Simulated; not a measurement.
# B2La2N2Ni2, PBE: a self-consistent calculation at fixed positions

Program: an electronic-structure code (development build), plane waves with its own PAW datasets. The cell is strained, with displaced atoms. It was generated, and needn't be a real material.

## Input

Lengths are in Å, energies in eV and positions fractional. Keys for the starting density, mixing and convergence are left out.

```yaml
crystal:
  lattice:
    - [3.69432, 0.021184, 0.010007]
    - [0.021184, 3.748568, 0.002883]
    - [0.020498, 0.005906, 7.682592]
  atoms:
    - { symbol: B, position: [0.73412, 0.764261, 0.431662] }
    - { symbol: B, position: [0.238506, 0.281852, 0.559637] }
    - { symbol: La, position: [0.246819, 0.246751, 0.160315] }
    - { symbol: La, position: [0.740578, 0.763092, 0.822179] }
    - { symbol: "N", position: [0.758223, 0.733106, 0.185148] }
    - { symbol: "N", position: [0.24494, 0.265115, 0.821299] }
    - { symbol: Ni, position: [0.758292, 0.23832, 0.502971] }
    - { symbol: Ni, position: [0.224607, 0.761276, 0.507444] }
kpoints:
  mp_grid: { grid: [5, 5, 3], shift: [0.5, 0.5, 0.5] }
magnetization:
  spin_polarized: false
scf:
  occupations: { method: fermi_dirac }
  lower_state_search: "off"
hamiltonian:
  pseudopotentials: { kind: paw }
  xc: pbe
basis:
  ecutwfc: 420
```

## Result

- Free energy: -25263.4894 eV per cell, -3157.9362 eV per atom (its zero depends on the PAW datasets)
- Energy extrapolated to zero smearing: -25263.4387 eV per cell
- Valence electrons: 74
- k-points at the start of the run: 38
- Spin: not polarised

Electrons near each atom are the smooth valence density's integral over a sphere (radii in Å: B 1.15, La 1.40, N 1.02, Ni 1.38). The spheres may overlap, only waves up to 11 Å⁻¹ are summed, and the values aren't ionic charges.

| Atom | Electrons |
|---|---|
| B 1 | 3.20 |
| B 2 | 3.31 |
| La 3 | 8.32 |
| La 4 | 8.31 |
| N 5 | 4.71 |
| N 6 | 4.70 |
| Ni 7 | 18.65 |
| Ni 8 | 18.65 |

Long-wave Fourier components of the smooth valence density, as its integral over the cell times exp(-iG·r), in electrons:

| h k l | d, Å | Re | Im |
|---|---|---|---|
| 0 0 1 | 7.683 | -26.3 | 1.42 |
| 0 0 2 | 3.841 | 21.3 | -2.29 |
| 0 1 0 | 3.748 | 1.72 | 0.00 |
| 1 0 0 | 3.694 | 3.23 | 0.14 |
| 0 1 1 | 3.371 | -2.82 | -0.38 |
| 0 1 -1 | 3.367 | -1.21 | -0.81 |
| 1 0 1 | 3.336 | -2.87 | -0.92 |
| 1 0 -1 | 3.322 | -3.04 | -0.56 |
| 0 1 2 | 2.685 | 0.39 | -0.65 |
| 0 1 -2 | 2.681 | 3.52 | -1.19 |
| 1 0 2 | 2.670 | -0.32 | -1.30 |
| 1 0 -2 | 2.655 | 5.51 | -0.09 |
| 1 1 0 | 2.646 | 10.8 | 1.54 |
| 1 -1 0 | 2.616 | -10.7 | -0.43 |

This state isn't known to be the ground state.
